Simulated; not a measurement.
# Cl10Pb4Ag2, RPBE: a self-consistent calculation at fixed positions

Program: an electronic-structure code (development build), plane waves with its own PAW datasets. The cell is a known structure type with other elements put in, at an estimated volume. It was generated, and needn't be a real material.

## Input

Lengths are in Å, energies in eV and positions fractional. Keys for the starting density, mixing and convergence are left out.

```yaml
crystal:
  lattice:
    - [0.0, 6.768337, 0.0]
    - [8.011549, -3.384168, 0.0]
    - [0.794553, 0.0, -7.618519]
  atoms:
    - { symbol: Cl, position: [0.47157, 0.1752, 0.5796] }
    - { symbol: Cl, position: [0.29637, 0.8248, 0.9204] }
    - { symbol: Cl, position: [0.52843, 0.8248, 0.4204] }
    - { symbol: Cl, position: [0.70363, 0.1752, 0.0796] }
    - { symbol: Pb, position: [0.33551, 0.20716, 0.93609] }
    - { symbol: Pb, position: [0.12835, 0.79284, 0.56391] }
    - { symbol: Pb, position: [0.66449, 0.79284, 0.06391] }
    - { symbol: Pb, position: [0.87165, 0.20716, 0.43609] }
    - { symbol: Ag, position: [0.5, 0.5, 0.5] }
    - { symbol: Ag, position: [0.0, 0.5, 0.0] }
    - { symbol: Cl, position: [0.13548, 0.4411, 0.68109] }
    - { symbol: Cl, position: [0.69438, 0.5589, 0.81891] }
    - { symbol: Cl, position: [0.86452, 0.5589, 0.31891] }
    - { symbol: Cl, position: [0.30562, 0.4411, 0.18109] }
    - { symbol: Cl, position: [0.075, 0.0, 0.25] }
    - { symbol: Cl, position: [0.925, 0.0, 0.75] }
kpoints:
  mp_grid: { grid: [3, 3, 3], shift: [0.0, 0.0, 0.5] }
magnetization:
  spin_polarized: false
scf:
  occupations: { method: fermi_dirac, width: 0.1269 }
  lower_state_search: "off"
hamiltonian:
  pseudopotentials: { kind: paw }
  xc: rpbe
basis:
  ecutwfc: 420
```

## Result

- Free energy: -73731.7265 eV per cell, -4608.2329 eV per atom (its zero depends on the PAW datasets)
- Energy extrapolated to zero smearing: -73731.7264 eV per cell
- Valence electrons: 164
- k-points at the start of the run: 10
- Spin: not polarised

Electrons near each atom are the smooth valence density's integral over a sphere (radii in Å: Cl 1.28, Pb 1.40, Ag 1.40). The spheres may overlap, only waves up to 11 Å⁻¹ are summed, and the values aren't ionic charges.

| Atom | Electrons |
|---|---|
| Cl 1 | 6.22 |
| Cl 2 | 6.22 |
| Cl 3 | 6.22 |
| Cl 4 | 6.22 |
| Pb 5 | 11.73 |
| Pb 6 | 11.73 |
| Pb 7 | 11.73 |
| Pb 8 | 11.73 |
| Ag 9 | 17.90 |
| Ag 10 | 17.90 |
| Cl 11 | 6.22 |
| Cl 12 | 6.22 |
| Cl 13 | 6.22 |
| Cl 14 | 6.22 |
| Cl 15 | 6.21 |
| Cl 16 | 6.21 |

Long-wave Fourier components of the smooth valence density, as its integral over the cell times exp(-iG·r), in electrons:

| h k l | d, Å | Re | Im |
|---|---|---|---|
| 0 1 0 | 7.968 | -21.8 | 0.00 |
| 1 0 0 | 6.230 | 3.38 | 0.00 |
| 1 -1 0 | 6.230 | 3.38 | 0.00 |
| 1 -1 -1 | 4.921 | -23.0 | 0.00 |
| 1 0 1 | 4.921 | 23.0 | 0.00 |
| 1 0 -1 | 4.730 | -0.90 | 0.00 |
| 1 -1 1 | 4.730 | 0.90 | 0.00 |
| 1 1 0 | 4.179 | -0.57 | 0.00 |
| 1 -2 0 | 4.179 | -0.57 | 0.00 |
| 0 2 0 | 3.984 | 10.1 | 0.00 |
| 0 0 2 | 3.809 | 42.9 | 0.00 |
| 1 1 1 | 3.797 | -51.0 | 0.00 |
| 1 -2 -1 | 3.797 | 51.0 | 0.00 |
| 0 1 2 | 3.584 | -9.75 | 0.00 |

This state isn't known to be the ground state.
